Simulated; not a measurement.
# Nd2Co10, r2SCAN: a self-consistent calculation at fixed positions

Program: an electronic-structure code (development build), plane waves with its own PAW datasets. The cell matches entry 1523965 of the Crystallography Open Database, at 0.993 times its volume per atom.

## Input

Lengths are in Å, energies in eV and positions fractional. Keys for the starting density, mixing and convergence are left out.

```yaml
crystal:
  lattice:
    - [2.50708053, 4.34238718, 0.0]
    - [-2.50708053, 4.34238718, 3.96064851]
    - [5.01416105, 0.0, 3.96064851]
  atoms:
    - { symbol: Nd, position: [0.0, 0.0, 0.0], spin: 3.0 }
    - { symbol: Nd, position: [0.5, 0.5, 0.5], spin: -3.0 }
    - { symbol: Co, position: [0.0, 0.0, 0.5], spin: 3.0 }
    - { symbol: Co, position: [0.5, 0.5, 0.0], spin: -3.0 }
    - { symbol: Co, position: [0.25, 0.25, 0.25], spin: 3.0 }
    - { symbol: Co, position: [0.75, 0.75, 0.75], spin: -3.0 }
    - { symbol: Co, position: [0.0, 0.5, 0.0], spin: 3.0 }
    - { symbol: Co, position: [0.5, 0.0, 0.5], spin: -3.0 }
    - { symbol: Co, position: [0.0, 0.6667, 0.3333], spin: 3.0 }
    - { symbol: Co, position: [0.5, 0.1667, 0.8333], spin: -3.0 }
    - { symbol: Co, position: [0.49995, 0.83335, 0.16665], spin: 3.0 }
    - { symbol: Co, position: [0.99995, 0.33335, 0.66665], spin: -3.0 }
kpoints:
  mp_grid: { grid: [4, 3, 3], shift: [0.5, 0.5, 0.5] }
magnetization:
  spin_polarized: true
scf:
  occupations: { method: fermi_dirac }
hamiltonian:
  pseudopotentials: { kind: paw }
  xc: r2scan
basis:
  ecutwfc: 500
```

## Result

- Free energy: -66006.5578 eV per cell, -5500.5465 eV per atom (its zero depends on the PAW datasets)
- Energy extrapolated to zero smearing: -66006.3436 eV per cell
- Valence electrons: 198
- k-points at the start of the run: 18
- Spin: collinear
- Total spin moment of the cell: about -9.4 μB

Electrons near each atom are the smooth valence density's integral over a sphere (radii in Å: Nd 1.40, Co 1.39). The spheres may overlap, only waves up to 11 Å⁻¹ are summed, and the values aren't ionic charges. The spin moments are the program's own, from other spheres that don't overlap.

| Atom | Electrons | Spin moment, μB |
|---|---|---|
| Nd 1 | 11.66 | 3.33 |
| Nd 2 | 11.66 | 3.33 |
| Co 3 | 16.83 | -1.86 |
| Co 4 | 16.83 | -1.86 |
| Co 5 | 16.84 | -1.85 |
| Co 6 | 16.84 | -1.85 |
| Co 7 | 16.83 | -1.86 |
| Co 8 | 16.83 | -1.86 |
| Co 9 | 16.82 | -1.87 |
| Co 10 | 16.82 | -1.87 |
| Co 11 | 16.82 | -1.87 |
| Co 12 | 16.82 | -1.87 |

Long-wave Fourier components of the smooth valence density, as its integral over the cell times exp(-iG·r), in electrons:

| h k l | d, Å | Re | Im |
|---|---|---|---|
| 1 0 1 | 4.342 | -39.5 | -0.01 |
| 0 1 -1 | 4.342 | -39.5 | 0.01 |
| 1 1 0 | 4.342 | -39.5 | 0.00 |
| 0 1 1 | 3.961 | -10.7 | 0.00 |
| 1 -1 0 | 2.926 | 12.7 | -0.01 |
| 0 2 0 | 2.926 | 12.7 | 0.01 |
| 1 1 2 | 2.926 | 12.7 | -0.01 |
| 0 0 2 | 2.926 | 12.7 | -0.01 |
| 1 0 -1 | 2.926 | 12.7 | 0.00 |
| 1 2 1 | 2.926 | 12.7 | 0.00 |
| 1 -1 2 | 2.507 | 32.6 | 0.03 |
| 2 1 1 | 2.507 | 32.7 | 0.01 |
| 1 2 -1 | 2.507 | 32.6 | -0.01 |
| 2 0 2 | 2.171 | 48.3 | -0.01 |

This state isn't known to be the ground state. An open f shell has many self-consistent states, and a run often ends in a higher one.
